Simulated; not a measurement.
# SbIn, r2SCAN: a self-consistent calculation at fixed positions

Program: an electronic-structure code (development build), plane waves with its own PAW datasets. The cell is a known structure type with other elements put in, then strained and with its atoms displaced. It was generated, and needn't be a real material.

## Input

Lengths are in Å, energies in eV and positions fractional. Keys for the starting density, mixing and convergence are left out.

```yaml
crystal:
  lattice:
    - [-0.029178, 4.176136, -0.027746]
    - [4.341316, -0.029178, 0.10373]
    - [2.074649, 2.095257, -3.204951]
  atoms:
    - { symbol: Sb, position: [0.458052, 0.407571, 0.107823] }
    - { symbol: In, position: [0.010797, 0.970056, 0.035013] }
kpoints:
  mp_grid: { grid: [5, 5, 6], shift: [0.0, 0.5, 0.5] }
magnetization:
  spin_polarized: false
scf:
  occupations: { method: fermi_dirac }
  lower_state_search: "off"
hamiltonian:
  pseudopotentials: { kind: paw }
  xc: r2scan
basis:
  ecutwfc: 500
```

## Result

- Free energy: -12110.9899 eV per cell, -6055.4949 eV per atom (its zero depends on the PAW datasets)
- Energy extrapolated to zero smearing: -12110.9689 eV per cell
- Valence electrons: 28
- k-points at the start of the run: 75
- Spin: not polarised

Electrons near each atom are the smooth valence density's integral over a sphere (radii in Å: Sb 1.40, In 1.40). The spheres may overlap, only waves up to 11 Å⁻¹ are summed, and the values aren't ionic charges.

| Atom | Electrons |
|---|---|
| Sb 1 | 13.09 |
| In 2 | 11.37 |

Long-wave Fourier components of the smooth valence density, as its integral over the cell times exp(-iG·r), in electrons:

| h k l | d, Å | Re | Im |
|---|---|---|---|
| 0 1 0 | 3.688 | 0.02 | -4.03 |
| 1 0 1 | 3.531 | -1.00 | 1.62 |
| 0 1 1 | 3.526 | -1.44 | 0.70 |
| 1 0 0 | 3.490 | -1.16 | -3.19 |
| 0 0 1 | 3.240 | 15.2 | -7.64 |
| 1 -1 0 | 3.028 | 15.8 | -4.70 |
| 1 1 1 | 2.988 | 16.2 | 0.71 |
| 1 -1 1 | 2.262 | 8.65 | -8.19 |
| 1 1 0 | 2.224 | 9.84 | 5.57 |
| 1 1 2 | 2.170 | 10.6 | -4.80 |
| 0 2 1 | 2.168 | 10.9 | 3.78 |
| 1 -1 -1 | 2.166 | 11.3 | 2.06 |
| 2 0 1 | 2.088 | 10.8 | -2.68 |
| 0 1 -1 | 1.972 | 2.53 | -3.58 |

This state isn't known to be the ground state.
